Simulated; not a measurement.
# KO8AuS2, r2SCAN: a self-consistent calculation at fixed positions

Program: an electronic-structure code (development build), plane waves with its own PAW datasets. The cell is a known structure type with other elements put in, at an estimated volume, with no exact symmetry. It was generated, and needn't be a real material.

## Input

Lengths are in Å, energies in eV and positions fractional. Keys for the starting density, mixing and convergence are left out.

```yaml
crystal:
  lattice:
    - [0.03507272, 5.17118748, 0.08028316]
    - [5.11378189, -2.54940152, -0.11230935]
    - [3.22146399, -0.07957394, -6.50719302]
  atoms:
    - { symbol: K, position: [0.513026, 0.992457, 0.500891] }
    - { symbol: O, position: [0.675226, 0.359511, 0.073688] }
    - { symbol: O, position: [0.327796, 0.641742, 0.924398] }
    - { symbol: Au, position: [0.002381, 0.994628, 0.01308] }
    - { symbol: O, position: [0.368323, 0.237803, 0.785059] }
    - { symbol: O, position: [0.133608, 0.758352, 0.202862] }
    - { symbol: O, position: [0.625412, 0.757799, 0.213254] }
    - { symbol: O, position: [0.851342, 0.230757, 0.799102] }
    - { symbol: S, position: [0.702371, 0.427358, 0.835138] }
    - { symbol: S, position: [0.299398, 0.60351, 0.159309] }
    - { symbol: O, position: [0.865919, 0.718539, 0.672063] }
    - { symbol: O, position: [0.169221, 0.291589, 0.33624] }
kpoints:
  mp_grid: { grid: [4, 4, 3], shift: [0.0, 0.0, 0.0] }
magnetization:
  spin_polarized: false
scf:
  occupations: { method: fermi_dirac }
  lower_state_search: "off"
hamiltonian:
  pseudopotentials: { kind: paw }
  xc: r2scan
basis:
  ecutwfc: 500
```

## Result

- Free energy: -21058.1804 eV per cell, -1754.8484 eV per atom (its zero depends on the PAW datasets)
- Energy extrapolated to zero smearing: -21058.1803 eV per cell
- Valence electrons: 88
- k-points at the start of the run: 26
- Spin: not polarised

Electrons near each atom are the smooth valence density's integral over a sphere (radii in Å: K 1.40, O 0.95, Au 1.40, S 1.32). The spheres may overlap, only waves up to 11 Å⁻¹ are summed, and the values aren't ionic charges.

| Atom | Electrons |
|---|---|
| K 1 | 7.80 |
| O 2 | 5.72 |
| O 3 | 5.69 |
| Au 4 | 18.34 |
| O 5 | 5.68 |
| O 6 | 5.92 |
| O 7 | 5.78 |
| O 8 | 5.72 |
| S 9 | 8.08 |
| S 10 | 8.03 |
| O 11 | 5.94 |
| O 12 | 5.80 |

Long-wave Fourier components of the smooth valence density, as its integral over the cell times exp(-iG·r), in electrons:

| h k l | d, Å | Re | Im |
|---|---|---|---|
| 0 0 1 | 6.459 | 24.4 | -1.02 |
| 0 1 1 | 4.940 | 11.7 | -0.06 |
| 0 1 0 | 4.565 | 7.67 | 1.46 |
| 1 0 0 | 4.550 | 6.62 | -0.13 |
| 1 -1 0 | 4.448 | 8.81 | -0.54 |
| 1 -1 -1 | 4.183 | 3.45 | -0.12 |
| 1 0 1 | 4.128 | 3.61 | -0.66 |
| 0 1 2 | 3.494 | 30.9 | -2.39 |
| 1 0 -1 | 3.413 | 18.7 | 0.48 |
| 1 -1 1 | 3.299 | 17.0 | -2.38 |
| 0 0 2 | 3.229 | 0.06 | -1.80 |
| 0 1 -1 | 3.117 | -7.67 | 1.14 |
| 1 -1 -2 | 2.992 | 10.9 | 1.87 |
| 1 0 2 | 2.924 | 10.3 | -2.26 |

This state isn't known to be the ground state.
